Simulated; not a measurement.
# Ga4Ni2Y2, PBE: a self-consistent calculation at fixed positions

Program: an electronic-structure code (development build), plane waves with its own PAW datasets. The cell matches entry 1523101 of the Crystallography Open Database, at 0.980 times its volume per atom.

## Input

Lengths are in Å, energies in eV and positions fractional. Keys for the starting density, mixing and convergence are left out.

```yaml
crystal:
  lattice:
    - [4.102791, 0.0, 0.0]
    - [2.051395, -4.990686, 0.0]
    - [0.0, 0.0, -6.574794]
  atoms:
    - { symbol: Ga, position: [0.356, 0.288, 0.944] }
    - { symbol: Ga, position: [0.644, 0.712, 0.444] }
    - { symbol: Ga, position: [0.644, 0.712, 0.056] }
    - { symbol: Ga, position: [0.356, 0.288, 0.556] }
    - { symbol: Ni, position: [0.791, 0.418, 0.75] }
    - { symbol: Ni, position: [0.209, 0.582, 0.25] }
    - { symbol: "Y", position: [0.072, 0.856, 0.75] }
    - { symbol: "Y", position: [0.928, 0.144, 0.25] }
kpoints:
  mp_grid: { grid: [5, 4, 3], shift: [0.0, 0.0, 0.5] }
magnetization:
  spin_polarized: false
scf:
  occupations: { method: fermi_dirac }
  lower_state_search: "off"
hamiltonian:
  pseudopotentials: { kind: paw }
  xc: pbe
basis:
  ecutwfc: 420
```

## Result

- Free energy: -34514.1073 eV per cell, -4314.2634 eV per atom (its zero depends on the PAW datasets)
- Energy extrapolated to zero smearing: -34514.0556 eV per cell
- Valence electrons: 110
- k-points at the start of the run: 22
- Spin: not polarised

Electrons near each atom are the smooth valence density's integral over a sphere (radii in Å: Ga 1.40, Ni 1.38, Y 1.40). The spheres may overlap, only waves up to 11 Å⁻¹ are summed, and the values aren't ionic charges.

| Atom | Electrons |
|---|---|
| Ga 1 | 12.30 |
| Ga 2 | 12.30 |
| Ga 3 | 12.30 |
| Ga 4 | 12.30 |
| Ni 5 | 17.88 |
| Ni 6 | 17.88 |
| Y 7 | 8.98 |
| Y 8 | 8.98 |

Long-wave Fourier components of the smooth valence density, as its integral over the cell times exp(-iG·r), in electrons:

| h k l | d, Å | Re | Im |
|---|---|---|---|
| 0 1 0 | 4.991 | -28.8 | 0.00 |
| 0 1 1 | 3.975 | 18.0 | 0.00 |
| 0 1 -1 | 3.975 | -18.0 | 0.00 |
| 1 0 0 | 3.795 | -5.59 | 0.00 |
| 1 1 0 | 3.795 | -5.59 | 0.00 |
| 0 0 2 | 3.287 | -11.0 | 0.00 |
| 1 0 1 | 3.287 | -12.2 | 0.00 |
| 1 0 -1 | 3.287 | 12.2 | 0.00 |
| 1 1 1 | 3.287 | 12.2 | 0.00 |
| 1 1 -1 | 3.287 | -12.2 | 0.00 |
| 0 1 2 | 2.745 | 10.7 | 0.00 |
| 0 1 -2 | 2.745 | 10.7 | 0.00 |
| 1 2 0 | 2.584 | 14.6 | 0.00 |
| 1 -1 0 | 2.584 | 14.6 | 0.00 |

This state isn't known to be the ground state.
